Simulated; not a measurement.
# Sn2Hf2Pd2, a composed functional: a self-consistent calculation at fixed positions

Program: an electronic-structure code (development build), plane waves with its own PAW datasets. The cell is a slab in vacuum. It was generated, and needn't be a real material.

## Input

Lengths are in Å, energies in eV and positions fractional. Keys for the starting density, mixing and convergence are left out.

```yaml
crystal:
  lattice:
    - [4.487989, 0.0, 0.0]
    - [-2.15776, -3.864435, 0.0]
    - [0.0, 0.0, 16.813607]
  atoms:
    - { symbol: Sn, position: [0.765539, 0.252229, 0.164628] }
    - { symbol: Sn, position: [0.213617, 0.915282, 0.397002] }
    - { symbol: Hf, position: [0.082143, 0.91163, 0.053292] }
    - { symbol: Hf, position: [0.447952, 0.561386, 0.280853] }
    - { symbol: Pd, position: [0.500971, 0.580969, 0.113274] }
    - { symbol: Pd, position: [0.860416, 0.297222, 0.335337] }
kpoints:
  mp_grid: { grid: [5, 5, 1], shift: [0.5, 0.0, 0.0] }
magnetization:
  spin_polarized: false
scf:
  occupations: { method: fermi_dirac }
  lower_state_search: "off"
hamiltonian:
  pseudopotentials: { kind: paw }
  xc: { exchange: r2scan, correlation: pbe }
basis:
  ecutwfc: 500
```

## Result

- Free energy: -57507.6287 eV per cell, -9584.6048 eV per atom (its zero depends on the PAW datasets)
- Energy extrapolated to zero smearing: -57507.5702 eV per cell
- Valence electrons: 116
- k-points at the start of the run: 13
- Spin: not polarised

Electrons near each atom are the smooth valence density's integral over a sphere (radii in Å: Sn 1.40, Hf 1.40, Pd 1.40). The spheres may overlap, only waves up to 11 Å⁻¹ are summed, and the values aren't ionic charges.

| Atom | Electrons |
|---|---|
| Sn 1 | 12.42 |
| Sn 2 | 12.22 |
| Hf 3 | 23.71 |
| Hf 4 | 23.87 |
| Pd 5 | 17.64 |
| Pd 6 | 17.52 |

Long-wave Fourier components of the smooth valence density, as its integral over the cell times exp(-iG·r), in electrons:

| h k l | d, Å | Re | Im |
|---|---|---|---|
| 0 0 1 | 16.814 | 19.6 | -80.4 |
| 0 0 2 | 8.407 | -11.7 | -6.79 |
| 0 0 3 | 5.604 | 24.4 | -25.6 |
| 0 0 4 | 4.203 | -16.5 | -36.8 |
| 1 0 0 | 3.918 | -3.60 | -5.23 |
| 0 1 0 | 3.864 | -9.61 | 6.58 |
| 1 -1 0 | 3.843 | 11.2 | -0.78 |
| 1 0 1 | 3.816 | 5.78 | 11.2 |
| 1 0 -1 | 3.816 | 1.26 | -12.6 |
| 0 1 1 | 3.766 | 3.93 | 29.8 |
| 0 1 -1 | 3.766 | 6.96 | -7.51 |
| 1 -1 1 | 3.747 | 29.5 | -13.2 |
| 1 -1 -1 | 3.747 | 7.94 | -3.86 |
| 1 0 2 | 3.552 | 28.2 | -8.99 |

This state isn't known to be the ground state.
